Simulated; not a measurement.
# U, PBE with spin-orbit coupling: a self-consistent calculation at fixed positions

Program: an electronic-structure code (development build), plane waves with its own PAW datasets. The cell is a known structure type with other elements put in, at an estimated volume. It was generated, and needn't be a real material.

## Input

Lengths are in Å, energies in eV and positions fractional. Keys for the starting density, mixing and convergence are left out.

```yaml
crystal:
  lattice:
    - [0.0, 2.343957, 2.343957]
    - [2.343957, 0.0, 2.343957]
    - [2.343957, 2.343957, 0.0]
  atoms:
    - { symbol: U, position: [0.0, 0.0, 0.0] }
kpoints:
  mp_grid: { grid: [7, 7, 7], shift: [0.0, 0.0, 0.0] }
magnetization:
  noncollinear: true
  spin_orbit: true
scf:
  occupations: { method: gaussian, width: 0.0124 }
hamiltonian:
  pseudopotentials: { kind: paw_fr }
  xc: pbe
basis:
  ecutwfc: 420
```

## Result

- Free energy: -14174.8800 eV per cell, -14174.8800 eV per atom (its zero depends on the PAW datasets)
- Energy extrapolated to zero smearing: -14174.8796 eV per cell
- Valence electrons: 14
- k-points at the start of the run: 20
- Spin: spinor wavefunctions, with every site's spin moment under 0.01 μB

Electrons near each atom are the smooth valence density's integral over a sphere (radii in Å: U 1.40). The spheres may overlap, only waves up to 11 Å⁻¹ are summed, and the values aren't ionic charges.

| Atom | Electrons |
|---|---|
| U 1 | 11.03 |

Long-wave Fourier components of the smooth valence density, as the integral over the cell of the density times exp(-iG·r), in electrons:

| h k l | d, Å | Re | Im |
|---|---|---|---|
| 0 0 1 | 2.707 | 4.45 | 0.00 |
| 0 1 0 | 2.707 | 4.45 | 0.00 |
| 1 0 0 | 2.707 | 4.45 | 0.00 |
| 1 1 1 | 2.707 | 4.45 | 0.00 |
| 0 1 1 | 2.344 | 3.20 | 0.00 |
| 1 0 1 | 2.344 | 3.20 | 0.00 |
| 1 1 0 | 2.344 | 3.20 | 0.00 |
| 0 1 -1 | 1.657 | 0.87 | 0.00 |
| 1 0 -1 | 1.657 | 0.87 | 0.00 |
| 1 1 2 | 1.657 | 0.87 | 0.00 |
| 1 2 1 | 1.657 | 0.87 | 0.00 |
| 1 -1 0 | 1.657 | 0.87 | 0.00 |
| 2 1 1 | 1.657 | 0.87 | 0.00 |
| 0 1 2 | 1.413 | 0.07 | 0.00 |

A later search on this cell and these settings reached a state 42 meV per atom lower, so the state above isn't the ground state. An open f shell has many self-consistent states, and a run often ends in a higher one.
